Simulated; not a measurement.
# CrFe, LDA: a self-consistent calculation at fixed positions

Program: an electronic-structure code (development build), plane waves with its own PAW datasets. The cell is a known structure type with other elements put in, at an estimated volume. It was generated, and needn't be a real material.

## Input

Lengths are in Å, energies in eV and positions fractional. Keys for the starting density, mixing and convergence are left out.

```yaml
crystal:
  lattice:
    - [2.83960498, 0.0, 0.0]
    - [0.0, 2.83960498, 0.0]
    - [0.0, 0.0, 2.83960498]
  atoms:
    - { symbol: Cr, position: [0.0, 0.0, 0.0], spin: 2.91, spin_axis: [0.33827, 0.32504, -0.88313] }
    - { symbol: Fe, position: [0.5, 0.5, 0.5], spin: 3.88, spin_axis: [-0.67839, 0.56759, 0.46651] }
kpoints:
  mp_grid: { grid: [6, 6, 6], shift: [0.5, 0.5, 0.5] }
magnetization:
  noncollinear: true
  spin_orbit: false
scf:
  occupations: { method: fermi_dirac, width: 0.0296 }
hamiltonian:
  pseudopotentials: { kind: paw }
  xc: lda
basis:
  ecutwfc: 420
```

## Result

The moments were held by a constraint that the input above leaves out: spin_locking {"lock_directions": true}.

- Free energy: -7742.5646 eV per cell, -3871.2823 eV per atom (its zero depends on the PAW datasets)
- Energy extrapolated to zero smearing: -7742.5607 eV per cell
- Valence electrons: 30
- k-points at the start of the run: 10
- Spin: spinor wavefunctions
- Total spin moment of the cell: about (-1.1, 0.9, 0.7) μB

Electrons near each atom are the smooth valence density's integral over a sphere (radii in Å: Cr 1.40, Fe 1.40). The spheres may overlap, only waves up to 11 Å⁻¹ are summed, and the values aren't ionic charges. The spin moments are the program's own, under a smooth weight round each atom that overlaps its neighbours', so an atom can show some of a neighbour's spin and they needn't add up to the total.

| Atom | Electrons | Spin moment (x, y, z), μB |
|---|---|---|
| Cr 1 | 13.86 | -0.02, 0.02, 0.01 |
| Fe 2 | 16.17 | -1.02, 0.85, 0.70 |

Long-wave Fourier components of the smooth valence density, as the integral over the cell of the density times exp(-iG·r), in electrons:

| h k l | d, Å | Re | Im |
|---|---|---|---|
| 0 0 1 | 2.840 | -2.05 | 0.00 |
| 0 1 0 | 2.840 | -2.05 | 0.00 |
| 1 0 0 | 2.840 | -2.05 | 0.00 |
| 0 1 1 | 2.008 | 14.9 | 0.00 |
| 0 1 -1 | 2.008 | 14.9 | 0.00 |
| 1 0 1 | 2.008 | 14.9 | 0.00 |
| 1 0 -1 | 2.008 | 14.9 | 0.00 |
| 1 1 0 | 2.008 | 14.9 | 0.00 |
| 1 -1 0 | 2.008 | 14.9 | 0.00 |
| 1 1 1 | 1.639 | -1.56 | 0.00 |
| 1 1 -1 | 1.639 | -1.56 | 0.00 |
| 1 -1 1 | 1.639 | -1.56 | 0.00 |
| 1 -1 -1 | 1.639 | -1.56 | 0.00 |
| 0 0 2 | 1.420 | 9.40 | 0.00 |
